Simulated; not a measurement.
# V2PtHfF6MgMn, PBE +U: a self-consistent calculation at fixed positions

Program: an electronic-structure code (development build), plane waves with its own PAW datasets. The cell is a stack of two films. It was generated, and needn't be a real material.

## Input

Lengths are in Å, energies in eV and positions fractional. Keys for the starting density, mixing and convergence are left out.

```yaml
crystal:
  lattice:
    - [4.668249, 0.012977, -0.1103]
    - [0.013465, 4.820834, 0.053325]
    - [-0.166132, 0.077397, 7.02302]
  atoms:
    - { symbol: V, position: [0.991624, 0.063663, 0.274524] }
    - { symbol: V, position: [0.495596, 0.537956, 0.278206] }
    - { symbol: Pt, position: [0.489547, 0.052793, 0.096406] }
    - { symbol: Hf, position: [0.98268, 0.53018, 0.102845] }
    - { symbol: F, position: [0.677876, 0.709833, 0.870403] }
    - { symbol: F, position: [0.128198, 0.551659, 0.675531] }
    - { symbol: F, position: [0.641754, 0.425548, 0.501532] }
    - { symbol: F, position: [0.453242, 0.175234, 0.905831] }
    - { symbol: F, position: [0.507518, 0.895631, 0.506637] }
    - { symbol: F, position: [0.969223, 0.009806, 0.67958] }
    - { symbol: Mg, position: [0.314, 0.210683, 0.583429] }
    - { symbol: Mn, position: [0.792369, 0.731763, 0.58057] }
kpoints:
  mp_grid: { grid: [4, 4, 3], shift: [0.5, 0.5, 0.5] }
magnetization:
  spin_polarized: true
scf:
  occupations: { method: fermi_dirac }
hamiltonian:
  pseudopotentials: { kind: paw }
  xc: pbe
  hubbard:
    projectors: all-electron-ortho-atomic
    sites:
      - { species: Mn, l: d, u_eff: 3.08 }
      - { species: V, l: d, u_eff: 1.89 }
basis:
  ecutwfc: 420
```

## Result

- Free energy: -44726.3014 eV per cell, -3727.1918 eV per atom (its zero depends on the PAW datasets)
- Energy extrapolated to zero smearing: -44726.2056 eV per cell
- Valence electrons: 137
- k-points at the start of the run: 24
- Spin: collinear
- Total spin moment of the cell: about 3.0 μB

Electrons near each atom are the smooth valence density's integral over a sphere (radii in Å: V 1.40, Pt 1.40, Hf 1.40, F 0.96, Mg 1.40, Mn 1.40). The spheres may overlap, only waves up to 11 Å⁻¹ are summed, and the values aren't ionic charges. The spin moments are the program's own, from other spheres that don't overlap.

| Atom | Electrons | Spin moment, μB |
|---|---|---|
| V 1 | 12.20 | 2.30 |
| V 2 | 12.85 | -1.56 |
| Pt 3 | 19.07 | -0.02 |
| Hf 4 | 24.03 | -0.04 |
| F 5 | 6.71 | 0.01 |
| F 6 | 6.77 | 0.01 |
| F 7 | 6.96 | -0.01 |
| F 8 | 7.53 | -0.02 |
| F 9 | 6.97 | 0.06 |
| F 10 | 6.83 | 0.02 |
| Mg 11 | 9.78 | 0.01 |
| Mn 12 | 17.22 | 2.07 |

Long-wave Fourier components of the smooth valence density, as its integral over the cell times exp(-iG·r), in electrons:

| h k l | d, Å | Re | Im |
|---|---|---|---|
| 0 0 1 | 7.016 | -0.58 | -14.8 |
| 0 1 0 | 4.820 | -6.60 | 5.48 |
| 1 0 0 | 4.664 | -1.11 | 11.8 |
| 0 1 1 | 4.015 | -10.4 | 0.43 |
| 1 0 -1 | 3.972 | 5.05 | -2.87 |
| 0 1 -1 | 3.932 | 2.66 | -12.5 |
| 1 0 1 | 3.802 | 2.89 | -4.65 |
| 0 0 2 | 3.508 | 7.45 | -38.7 |
| 1 1 0 | 3.362 | -35.4 | 3.18 |
| 1 -1 0 | 3.341 | 6.36 | -14.4 |
| 1 -1 -1 | 3.076 | -34.7 | -16.6 |
| 1 1 -1 | 3.054 | -9.81 | 15.6 |
| 1 1 1 | 3.010 | -25.3 | -4.80 |
| 1 -1 1 | 2.960 | -28.4 | 6.55 |

This state isn't known to be the ground state.
